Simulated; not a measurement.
# Co2Cu2C4O12, PBE +U: a self-consistent calculation at fixed positions

Program: an electronic-structure code (development build), plane waves with its own PAW datasets. The cell is a known structure type with other elements put in, at an estimated volume. It was generated, and needn't be a real material.

## Input

Lengths are in Å, energies in eV and positions fractional. Keys for the starting density, mixing and convergence are left out.

```yaml
crystal:
  lattice:
    - [2.23259238, 3.86696047, 0.0]
    - [-2.23259238, 3.86696047, 0.0]
    - [0.0, -5.15594861, 9.74670372]
  atoms:
    - { symbol: Co, position: [0.0, 0.0, 0.0] }
    - { symbol: Co, position: [0.0, 0.0, 0.5] }
    - { symbol: Cu, position: [0.5, 0.5, 0.25] }
    - { symbol: Cu, position: [0.5, 0.5, 0.75] }
    - { symbol: C, position: [0.2435, 0.2435, 0.36525] }
    - { symbol: C, position: [0.2435, 0.2435, 0.86525] }
    - { symbol: C, position: [0.7565, 0.7565, 0.13475] }
    - { symbol: C, position: [0.7565, 0.7565, 0.63475] }
    - { symbol: O, position: [0.7618, 0.7662, 0.41835] }
    - { symbol: O, position: [0.7618, 0.7662, 0.91835] }
    - { symbol: O, position: [0.3087, 0.7618, 0.41835] }
    - { symbol: O, position: [0.3087, 0.7618, 0.91835] }
    - { symbol: O, position: [0.7662, 0.3087, 0.41835] }
    - { symbol: O, position: [0.7662, 0.3087, 0.91835] }
    - { symbol: O, position: [0.2382, 0.2338, 0.08165] }
    - { symbol: O, position: [0.2382, 0.2338, 0.58165] }
    - { symbol: O, position: [0.6913, 0.2382, 0.08165] }
    - { symbol: O, position: [0.6913, 0.2382, 0.58165] }
    - { symbol: O, position: [0.2338, 0.6913, 0.08165] }
    - { symbol: O, position: [0.2338, 0.6913, 0.58165] }
kpoints:
  mp_grid: { grid: [5, 5, 2], shift: [0.0, 0.0, 0.5] }
magnetization:
  spin_polarized: true
scf:
  occupations: { method: fermi_dirac }
hamiltonian:
  pseudopotentials: { kind: paw }
  xc: pbe
  hubbard:
    projectors: all-electron-ortho-atomic
    sites:
      - { species: Co, l: d, u: 6.35, j: 0.81 }
      - { species: Cu, l: d, u: 3.14, j: 0.43 }
basis:
  ecutwfc: 420
```

## Result

- Free energy: -31235.3026 eV per cell, -1561.7651 eV per atom (its zero depends on the PAW datasets)
- Energy extrapolated to zero smearing: -31235.1407 eV per cell
- Valence electrons: 160
- k-points at the start of the run: 25
- Spin: collinear
- Total spin moment of the cell: about 7.7 μB

Electrons near each atom are the smooth valence density's integral over a sphere (radii in Å: Co 1.39, Cu 1.40, C 1.06, O 0.95). The spheres may overlap, only waves up to 11 Å⁻¹ are summed, and the values aren't ionic charges. The spin moments are the program's own, from other spheres that don't overlap.

| Atom | Electrons | Spin moment, μB |
|---|---|---|
| Co 1 | 22.85 | 0.64 |
| Co 2 | 22.85 | 0.64 |
| Cu 3 | 19.03 | 0.46 |
| Cu 4 | 19.03 | 0.46 |
| C 5 | 2.93 | -0.34 |
| C 6 | 2.93 | -0.34 |
| C 7 | 2.93 | -0.34 |
| C 8 | 2.93 | -0.34 |
| O 9 | 5.69 | 0.49 |
| O 10 | 5.69 | 0.49 |
| O 11 | 5.69 | 0.49 |
| O 12 | 5.69 | 0.49 |
| O 13 | 5.69 | 0.49 |
| O 14 | 5.69 | 0.49 |
| O 15 | 5.69 | 0.49 |
| O 16 | 5.69 | 0.49 |
| O 17 | 5.69 | 0.49 |
| O 18 | 5.69 | 0.49 |
| O 19 | 5.69 | 0.49 |
| O 20 | 5.69 | 0.49 |

Long-wave Fourier components of the smooth valence density, as its integral over the cell times exp(-iG·r), in electrons:

| h k l | d, Å | Re | Im |
|---|---|---|---|
| 0 0 2 | 4.873 | 27.3 | 0.00 |
| 0 1 0 | 3.738 | -7.23 | 0.00 |
| 1 0 0 | 3.738 | -7.23 | 0.00 |
| 1 1 -2 | 3.738 | -7.23 | 0.00 |
| 0 1 -2 | 3.418 | 62.7 | 0.00 |
| 1 0 -2 | 3.418 | 62.7 | 0.00 |
| 1 1 0 | 3.418 | 62.7 | 0.00 |
| 0 1 2 | 2.656 | 41.4 | 0.00 |
| 1 0 2 | 2.656 | 41.4 | 0.00 |
| 1 1 -4 | 2.656 | 41.4 | 0.00 |
| 0 0 4 | 2.437 | 21.5 | 0.00 |
| 0 1 -4 | 2.332 | 11.9 | 0.00 |
| 1 0 -4 | 2.332 | 11.9 | 0.00 |
| 1 1 2 | 2.332 | 11.9 | 0.00 |

This state isn't known to be the ground state.
